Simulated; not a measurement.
# InNd3, PBE: a self-consistent calculation at fixed positions

Program: an electronic-structure code (development build), plane waves with its own PAW datasets. The cell matches entry 1538085 of the Crystallography Open Database, at 1.040 times its volume per atom.

## Input

Lengths are in Å, energies in eV and positions fractional. Keys for the starting density, mixing and convergence are left out.

```yaml
crystal:
  lattice:
    - [5.004588, 0.0, 0.0]
    - [0.0, 5.004588, 0.0]
    - [0.0, 0.0, 5.004588]
  atoms:
    - { symbol: In, position: [0.0, 0.0, 0.0] }
    - { symbol: Nd, position: [0.0, 0.5, 0.5] }
    - { symbol: Nd, position: [0.5, 0.0, 0.5] }
    - { symbol: Nd, position: [0.5, 0.5, 0.0] }
kpoints:
  mp_grid: { grid: [4, 4, 4], shift: [0.0, 0.0, 0.0] }
magnetization:
  spin_polarized: false
scf:
  occupations: { method: fermi_dirac, width: 0.0273 }
  lower_state_search: "off"
hamiltonian:
  pseudopotentials: { kind: paw }
  xc: pbe
basis:
  ecutwfc: 420
```

## Result

- Free energy: -27586.3978 eV per cell, -6896.5995 eV per atom (its zero depends on the PAW datasets)
- Energy extrapolated to zero smearing: -27586.3494 eV per cell
- Valence electrons: 55
- k-points at the start of the run: 10
- Spin: not polarised

Electrons near each atom are the smooth valence density's integral over a sphere (radii in Å: In 1.40, Nd 1.40). The spheres may overlap, only waves up to 11 Å⁻¹ are summed, and the values aren't ionic charges.

| Atom | Electrons |
|---|---|
| In 1 | 11.46 |
| Nd 2 | 11.56 |
| Nd 3 | 11.56 |
| Nd 4 | 11.56 |

Long-wave Fourier components of the smooth valence density, as its integral over the cell times exp(-iG·r), in electrons:

| h k l | d, Å | Re | Im |
|---|---|---|---|
| 0 0 1 | 5.005 | 0.21 | 0.00 |
| 0 1 0 | 5.005 | 0.21 | 0.00 |
| 1 0 0 | 5.005 | 0.21 | 0.00 |
| 0 1 1 | 3.539 | 0.86 | 0.00 |
| 0 1 -1 | 3.539 | 0.86 | 0.00 |
| 1 0 1 | 3.539 | 0.86 | 0.00 |
| 1 0 -1 | 3.539 | 0.86 | 0.00 |
| 1 1 0 | 3.539 | 0.86 | 0.00 |
| 1 -1 0 | 3.539 | 0.86 | 0.00 |
| 1 1 1 | 2.889 | 25.8 | 0.00 |
| 1 1 -1 | 2.889 | 25.8 | 0.00 |
| 1 -1 1 | 2.889 | 25.8 | 0.00 |
| 1 -1 -1 | 2.889 | 25.8 | 0.00 |
| 0 0 2 | 2.502 | 21.3 | 0.00 |

This state isn't known to be the ground state.
